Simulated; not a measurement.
# Co2PrSi2, PBE: a self-consistent calculation at fixed positions

Program: an electronic-structure code (development build), plane waves with its own PAW datasets. The cell is a known structure type with other elements put in, at an estimated volume. It was generated, and needn't be a real material.

## Input

Lengths are in Å, energies in eV and positions fractional. Keys for the starting density, mixing and convergence are left out.

```yaml
crystal:
  lattice:
    - [0.0, 3.993232, 0.0]
    - [3.993232, 0.0, 0.0]
    - [1.996616, 1.996616, -4.764674]
  atoms:
    - { symbol: Co, position: [0.75, 0.25, 0.5] }
    - { symbol: Co, position: [0.25, 0.75, 0.5] }
    - { symbol: Pr, position: [0.0, 0.0, 0.0] }
    - { symbol: Si, position: [0.371, 0.371, 0.258] }
    - { symbol: Si, position: [0.629, 0.629, 0.742] }
kpoints:
  mp_grid: { grid: [5, 5, 4], shift: [0.0, 0.0, 0.0] }
magnetization:
  spin_polarized: false
scf:
  occupations: { method: fermi_dirac }
  lower_state_search: "off"
hamiltonian:
  pseudopotentials: { kind: paw }
  xc: pbe
basis:
  ecutwfc: 420
```

## Result

- Free energy: -18461.9179 eV per cell, -3692.3836 eV per atom (its zero depends on the PAW datasets)
- Energy extrapolated to zero smearing: -18461.7022 eV per cell
- Valence electrons: 55
- k-points at the start of the run: 33
- Spin: not polarised

Electrons near each atom are the smooth valence density's integral over a sphere (radii in Å: Co 1.39, Pr 1.40, Si 1.40). The spheres may overlap, only waves up to 11 Å⁻¹ are summed, and the values aren't ionic charges.

| Atom | Electrons |
|---|---|
| Co 1 | 17.00 |
| Co 2 | 17.00 |
| Pr 3 | 10.49 |
| Si 4 | 3.79 |
| Si 5 | 3.79 |

Long-wave Fourier components of the smooth valence density, as its integral over the cell times exp(-iG·r), in electrons:

| h k l | d, Å | Re | Im |
|---|---|---|---|
| 0 0 1 | 4.765 | -21.2 | 0.00 |
| 0 1 0 | 3.683 | 4.80 | 0.00 |
| 0 1 1 | 3.683 | 4.80 | 0.00 |
| 1 0 0 | 3.683 | 4.80 | 0.00 |
| 1 0 1 | 3.683 | 4.80 | 0.00 |
| 1 1 1 | 2.824 | -17.7 | 0.00 |
| 1 -1 0 | 2.824 | -17.7 | 0.00 |
| 0 1 2 | 2.486 | 4.85 | 0.00 |
| 0 1 -1 | 2.486 | 4.85 | 0.00 |
| 1 0 2 | 2.486 | 4.85 | 0.00 |
| 1 0 -1 | 2.486 | 4.85 | 0.00 |
| 1 1 0 | 2.429 | 26.0 | 0.00 |
| 1 1 2 | 2.429 | 26.0 | 0.00 |
| 1 -1 1 | 2.429 | 26.0 | 0.00 |

This state isn't known to be the ground state.
